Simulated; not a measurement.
# CH3, r2SCAN: a self-consistent calculation at fixed positions

Program: an electronic-structure code (development build), plane waves with its own PAW datasets. The system is an isolated atom, molecule or cluster in a periodic box.

## Input

Lengths are in Å, energies in eV and positions fractional. Keys for the starting density, mixing and convergence are left out.

```yaml
crystal:
  lattice:
    - [11.010129, 0.0, 0.0]
    - [0.0, 10.971843, 0.0]
    - [0.0, 0.0, 11.617971]
  atoms:
    - { symbol: C, position: [0.460981511, 0.469479978, 0.466929885], spin: 1.0 }
    - { symbol: H, position: [0.451418432, 0.561400861, 0.444969455] }
    - { symbol: H, position: [0.452213763, 0.458615541, 0.557750596] }
    - { symbol: H, position: [0.548581568, 0.438599139, 0.442249404] }
kpoints:
  mp_grid: { grid: [1, 1, 1], shift: [0.0, 0.0, 0.0] }
magnetization:
  spin_polarized: true
scf:
  occupations: { method: fermi_dirac }
hamiltonian:
  pseudopotentials: { kind: paw }
  xc: r2scan
basis:
  ecutwfc: 500
```

## Result

- Free energy: -298.0324 eV per cell, -74.5081 eV per atom (its zero depends on the PAW datasets)
- Energy extrapolated to zero smearing: -298.0324 eV per cell
- Valence electrons: 7
- k-points at the start of the run: 1
- Spin: collinear
- Total spin moment of the cell: about 1.0 μB

Electrons near each atom are the smooth valence density's integral over a sphere (radii in Å: C 1.06, H 0.66). The spheres may overlap, only waves up to 11 Å⁻¹ are summed, and the values aren't ionic charges. The spin moments are the program's own, from other spheres that don't overlap.

| Atom | Electrons | Spin moment, μB |
|---|---|---|
| C 1 | 4.29 | 0.17 |
| H 2 | 0.93 | 0.00 |
| H 3 | 0.90 | 0.00 |
| H 4 | 0.91 | 0.00 |

Long-wave Fourier components of the smooth valence density, as its integral over the cell times exp(-iG·r), in electrons:

| h k l | d, Å | Re | Im |
|---|---|---|---|
| 0 0 1 | 11.618 | -6.50 | -1.15 |
| 1 0 0 | 11.010 | -6.48 | -1.26 |
| 0 1 0 | 10.972 | -6.49 | -1.01 |
| 1 0 1 | 7.992 | 5.92 | 2.24 |
| 1 0 -1 | 7.992 | 6.13 | 0.11 |
| 0 1 1 | 7.977 | 5.95 | 2.00 |
| 0 1 -1 | 7.977 | 6.12 | -0.11 |
| 1 1 0 | 7.772 | 5.96 | 2.12 |
| 1 -1 0 | 7.772 | 6.08 | 0.24 |
| 1 1 1 | 6.460 | -5.36 | -3.00 |
| 1 1 -1 | 6.460 | -5.72 | -0.95 |
| 1 -1 1 | 6.460 | -5.64 | -1.16 |
| 1 -1 -1 | 6.460 | -5.68 | 0.70 |
| 0 0 2 | 5.809 | 5.19 | 1.98 |

This state isn't known to be the ground state.
